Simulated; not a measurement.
# Tl2MnSnCr4, r2SCAN: a self-consistent calculation at fixed positions

Program: an electronic-structure code (development build), plane waves with its own PAW datasets. The cell is a known structure type with other elements put in, at an estimated volume. It was generated, and needn't be a real material.

## Input

Lengths are in Å, energies in eV and positions fractional. Keys for the starting density, mixing and convergence are left out.

```yaml
crystal:
  lattice:
    - [-3.603952, 3.603952, 3.031392]
    - [3.603952, -3.603952, 3.031392]
    - [3.603952, 3.603952, -3.031392]
  atoms:
    - { symbol: Tl, position: [0.5, 0.0, 0.5] }
    - { symbol: Tl, position: [0.0, 0.5, 0.5] }
    - { symbol: Mn, position: [0.5, 0.5, 0.0] }
    - { symbol: Sn, position: [0.0, 0.0, 0.0] }
    - { symbol: Cr, position: [0.4262, 0.4262, 0.3588] }
    - { symbol: Cr, position: [0.5738, 0.9326, 0.0] }
    - { symbol: Cr, position: [0.0674, 0.0674, 0.6412] }
    - { symbol: Cr, position: [0.9326, 0.5738, 0.0] }
kpoints:
  mp_grid: { grid: [4, 4, 4], shift: [0.5, 0.5, 0.5] }
magnetization:
  spin_polarized: false
scf:
  occupations: { method: fermi_dirac }
  lower_state_search: "off"
hamiltonian:
  pseudopotentials: { kind: paw }
  xc: r2scan
basis:
  ecutwfc: 500
```

## Result

- Free energy: -46376.5126 eV per cell, -5797.0641 eV per atom (its zero depends on the PAW datasets)
- Energy extrapolated to zero smearing: -46376.2993 eV per cell
- Valence electrons: 111
- k-points at the start of the run: 11
- Spin: not polarised

Electrons near each atom are the smooth valence density's integral over a sphere (radii in Å: Tl 1.40, Mn 1.40, Sn 1.40, Cr 1.40). The spheres may overlap, only waves up to 11 Å⁻¹ are summed, and the values aren't ionic charges.

| Atom | Electrons |
|---|---|
| Tl 1 | 11.37 |
| Tl 2 | 11.37 |
| Mn 3 | 14.63 |
| Sn 4 | 12.86 |
| Cr 5 | 13.18 |
| Cr 6 | 13.18 |
| Cr 7 | 13.18 |
| Cr 8 | 13.18 |

Long-wave Fourier components of the smooth valence density, as its integral over the cell times exp(-iG·r), in electrons:

| h k l | d, Å | Re | Im |
|---|---|---|---|
| 0 0 1 | 5.097 | 12.9 | 0.00 |
| 1 -1 0 | 5.097 | 12.9 | 0.00 |
| 0 1 0 | 4.640 | -1.48 | 0.00 |
| 0 1 -1 | 4.640 | -1.48 | 0.00 |
| 1 0 0 | 4.640 | -1.48 | 0.00 |
| 1 0 -1 | 4.640 | -1.48 | 0.00 |
| 1 -1 1 | 3.604 | 11.2 | 0.00 |
| 1 -1 -1 | 3.604 | 11.2 | 0.00 |
| 1 1 -1 | 3.031 | -4.76 | 0.00 |
| 0 1 1 | 2.846 | -2.40 | 25.3 |
| 0 1 -2 | 2.846 | -2.40 | 25.3 |
| 1 0 1 | 2.846 | -2.40 | 25.3 |
| 1 0 -2 | 2.846 | -2.40 | 25.3 |
| 1 -2 0 | 2.846 | -2.40 | 25.3 |

This state isn't known to be the ground state.
